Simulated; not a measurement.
# Eu2Ag2P2, r2SCAN +U: a self-consistent calculation at fixed positions

Program: an electronic-structure code (development build), plane waves with its own PAW datasets. The cell is a crystal's, with a point defect. It was generated, and needn't be a real material.

## Input

Lengths are in Å, energies in eV and positions fractional. Keys for the starting density, mixing and convergence are left out.

```yaml
crystal:
  lattice:
    - [2.305947, 3.906051, -0.108712]
    - [-2.118115, 3.797606, 0.057529]
    - [-0.304757, -0.054172, 8.379122]
  atoms:
    - { symbol: Eu, position: [0.304174, 0.323715, 0.727748], spin: 7.0 }
    - { symbol: Ag, position: [0.557737, 0.743043, 0.241183] }
    - { symbol: P, position: [0.320207, 0.36534, 0.268379] }
    - { symbol: P, position: [0.704913, 0.617179, 0.765576] }
    - { symbol: Ag, position: [0.924087, 0.103728, 0.958075] }
    - { symbol: Eu, position: [0.969743, 0.042346, 0.486011], spin: 7.0 }
kpoints:
  mp_grid: { grid: [5, 5, 2], shift: [0.5, 0.5, 0.5] }
magnetization:
  spin_polarized: true
scf:
  occupations: { method: fermi_dirac, width: 0.0345 }
  lower_state_search: "off"
hamiltonian:
  pseudopotentials: { kind: paw }
  xc: r2scan
  hubbard:
    projectors: all-electron-ortho-atomic
    sites: [{ species: Eu, l: f, u_eff: 6.73 }]
basis:
  ecutwfc: 500
```

## Result

- Free energy: -34287.0870 eV per cell, -5714.5145 eV per atom (its zero depends on the PAW datasets)
- Energy extrapolated to zero smearing: -34287.0870 eV per cell
- Valence electrons: 82
- k-points at the start of the run: 25
- Spin: collinear
- Total spin moment of the cell: about 14.0 μB

Electrons near each atom are the smooth valence density's integral over a sphere (radii in Å: Eu 1.40, Ag 1.40, P 1.39). The spheres may overlap, only waves up to 11 Å⁻¹ are summed, and the values aren't ionic charges. The spin moments are the program's own, from other spheres that don't overlap.

| Atom | Electrons | Spin moment, μB |
|---|---|---|
| Eu 1 | 15.24 | 6.70 |
| Ag 2 | 18.20 | -0.02 |
| P 3 | 4.53 | -0.07 |
| P 4 | 4.84 | -0.07 |
| Ag 5 | 17.96 | -0.01 |
| Eu 6 | 14.90 | 6.96 |

Long-wave Fourier components of the smooth valence density, as the integral over the cell of the density times exp(-iG·r), in electrons:

| h k l | d, Å | Re | Im |
|---|---|---|---|
| 0 0 1 | 8.361 | 0.61 | 0.79 |
| 0 0 2 | 4.181 | -7.93 | 6.11 |
| 1 0 0 | 3.909 | 4.96 | 3.30 |
| 1 1 0 | 3.848 | 11.0 | -8.93 |
| 0 1 0 | 3.750 | 13.0 | -7.88 |
| 1 0 -1 | 3.641 | -8.25 | -5.79 |
| 1 1 -1 | 3.510 | 19.2 | -3.11 |
| 0 1 1 | 3.497 | 23.0 | -5.29 |
| 1 1 1 | 3.482 | -12.9 | -4.54 |
| 1 0 1 | 3.450 | 10.2 | 18.2 |
| 0 1 -1 | 3.351 | -20.9 | -0.28 |
| 1 0 -2 | 2.961 | 40.1 | 1.80 |
| 0 1 2 | 2.875 | 27.4 | -5.56 |
| 1 1 -2 | 2.846 | 29.1 | -7.13 |

This state isn't known to be the ground state.
